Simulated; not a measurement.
# K2I6Pt, r2SCAN: a self-consistent calculation at fixed positions

Program: an electronic-structure code (development build), plane waves with its own PAW datasets. The cell is a known structure type with other elements put in, at an estimated volume. It was generated, and needn't be a real material.

## Input

Lengths are in Å, energies in eV and positions fractional. Keys for the starting density, mixing and convergence are left out.

```yaml
crystal:
  lattice:
    - [0.0, 5.568068, 5.568068]
    - [5.568068, 0.0, 5.568068]
    - [5.568068, 5.568068, 0.0]
  atoms:
    - { symbol: K, position: [0.25, 0.25, 0.25] }
    - { symbol: K, position: [0.75, 0.75, 0.75] }
    - { symbol: I, position: [0.2392, 0.2392, 0.7608] }
    - { symbol: I, position: [0.7608, 0.7608, 0.2392] }
    - { symbol: I, position: [0.7608, 0.2392, 0.2392] }
    - { symbol: I, position: [0.2392, 0.7608, 0.7608] }
    - { symbol: I, position: [0.2392, 0.7608, 0.2392] }
    - { symbol: I, position: [0.7608, 0.2392, 0.7608] }
    - { symbol: Pt, position: [0.0, 0.0, 0.0] }
kpoints:
  mp_grid: { grid: [3, 3, 3], shift: [0.0, 0.0, 0.0] }
magnetization:
  spin_polarized: false
scf:
  occupations: { method: fermi_dirac }
  lower_state_search: "off"
hamiltonian:
  pseudopotentials: { kind: paw }
  xc: r2scan
basis:
  ecutwfc: 500
```

## Result

- Free energy: -60797.7128 eV per cell, -6755.3014 eV per atom (its zero depends on the PAW datasets)
- Energy extrapolated to zero smearing: -60797.7081 eV per cell
- Valence electrons: 138
- k-points at the start of the run: 4
- Spin: not polarised

Electrons near each atom are the smooth valence density's integral over a sphere (radii in Å: K 1.40, I 1.40, Pt 1.40). The spheres may overlap, only waves up to 11 Å⁻¹ are summed, and the values aren't ionic charges.

| Atom | Electrons |
|---|---|
| K 1 | 7.78 |
| K 2 | 7.78 |
| I 3 | 15.11 |
| I 4 | 15.11 |
| I 5 | 15.11 |
| I 6 | 15.11 |
| I 7 | 15.11 |
| I 8 | 15.11 |
| Pt 9 | 17.03 |

Long-wave Fourier components of the smooth valence density, as its integral over the cell times exp(-iG·r), in electrons:

| h k l | d, Å | Re | Im |
|---|---|---|---|
| 0 0 1 | 6.429 | 22.0 | 0.00 |
| 0 1 0 | 6.429 | 22.0 | 0.00 |
| 1 0 0 | 6.429 | 22.0 | 0.00 |
| 1 1 1 | 6.429 | 22.0 | 0.00 |
| 0 1 1 | 5.568 | 29.7 | 0.00 |
| 1 0 1 | 5.568 | 29.7 | 0.00 |
| 1 1 0 | 5.568 | 29.7 | 0.00 |
| 0 1 -1 | 3.937 | 0.96 | 0.00 |
| 1 0 -1 | 3.937 | 0.96 | 0.00 |
| 1 1 2 | 3.937 | 0.96 | 0.00 |
| 1 -1 0 | 3.937 | 0.96 | 0.00 |
| 1 2 1 | 3.937 | 0.96 | 0.00 |
| 2 1 1 | 3.937 | 0.96 | 0.00 |
| 0 1 2 | 3.358 | 10.4 | 0.00 |

This state isn't known to be the ground state.
